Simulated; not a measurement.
# Rb2F8Si2, r2SCAN: a self-consistent calculation at fixed positions

Program: an electronic-structure code (development build), plane waves with its own PAW datasets. The cell is a slab in vacuum. It was generated, and needn't be a real material.

## Input

Lengths are in Å, energies in eV and positions fractional. Keys for the starting density, mixing and convergence are left out.

```yaml
crystal:
  lattice:
    - [6.368619, 0.0, 0.0]
    - [0.090272, 6.193202, 0.0]
    - [0.0, 0.0, 21.76298432]
  atoms:
    - { symbol: Rb, position: [0.646929, 0.50992, 0.47062935] }
    - { symbol: Rb, position: [0.08438, 0.938164, 0.47296384] }
    - { symbol: F, position: [0.383124, 0.156726, 0.54214544] }
    - { symbol: F, position: [0.245041, 0.663245, 0.55349041] }
    - { symbol: F, position: [0.765648, 0.833272, 0.54066481] }
    - { symbol: F, position: [0.898867, 0.322469, 0.53965661] }
    - { symbol: F, position: [0.402883, 0.781891, 0.39057143] }
    - { symbol: F, position: [0.225242, 0.27832, 0.40823542] }
    - { symbol: F, position: [0.67429, 0.106438, 0.39753226] }
    - { symbol: F, position: [0.91092, 0.579172, 0.40066604] }
    - { symbol: Si, position: [0.581923, 0.029824, 0.60476397] }
    - { symbol: Si, position: [0.094105, 0.554927, 0.60942857] }
kpoints:
  mp_grid: { grid: [3, 3, 1], shift: [0.5, 0.5, 0.0] }
magnetization:
  spin_polarized: false
scf:
  occupations: { method: gaussian, width: 0.0139 }
  lower_state_search: "off"
hamiltonian:
  pseudopotentials: { kind: paw }
  xc: r2scan
efield:
  axis: 3
  dipole_correction: true
  amplitude: 0.198
basis:
  ecutwfc: 500
```

## Result

- Free energy: -14302.0287 eV per cell, -1191.8357 eV per atom (its zero depends on the PAW datasets)
- Energy extrapolated to zero smearing: -14302.0235 eV per cell
- Valence electrons: 82
- k-points at the start of the run: 5
- Spin: not polarised

Electrons near each atom are the smooth valence density's integral over a sphere (radii in Å: Rb 1.40, F 0.96, Si 1.40). The spheres may overlap, only waves up to 11 Å⁻¹ are summed, and the values aren't ionic charges.

| Atom | Electrons |
|---|---|
| Rb 1 | 7.54 |
| Rb 2 | 7.49 |
| F 3 | 6.61 |
| F 4 | 6.74 |
| F 5 | 6.62 |
| F 6 | 6.60 |
| F 7 | 6.42 |
| F 8 | 6.43 |
| F 9 | 6.41 |
| F 10 | 6.50 |
| Si 11 | 2.57 |
| Si 12 | 3.27 |

Long-wave Fourier components of the smooth valence density, as its integral over the cell times exp(-iG·r), in electrons:

| h k l | d, Å | Re | Im |
|---|---|---|---|
| 0 0 1 | 21.763 | -72.7 | -7.64 |
| 0 0 2 | 10.882 | 48.8 | 11.2 |
| 0 0 3 | 7.254 | -20.0 | -8.04 |
| 1 0 0 | 6.368 | 1.30 | 0.58 |
| 0 1 0 | 6.193 | -0.31 | 2.38 |
| 1 0 1 | 6.112 | -1.00 | 0.63 |
| 1 0 -1 | 6.112 | -2.65 | -2.32 |
| 0 1 1 | 5.957 | 0.10 | -1.61 |
| 0 1 -1 | 5.957 | 0.41 | -2.12 |
| 1 0 2 | 5.496 | 1.67 | -0.47 |
| 1 0 -2 | 5.496 | 4.47 | 3.51 |
| 0 0 4 | 5.441 | -3.43 | -1.70 |
| 0 1 2 | 5.383 | 0.44 | -0.02 |
| 0 1 -2 | 5.383 | -0.59 | 1.39 |

This state isn't known to be the ground state.
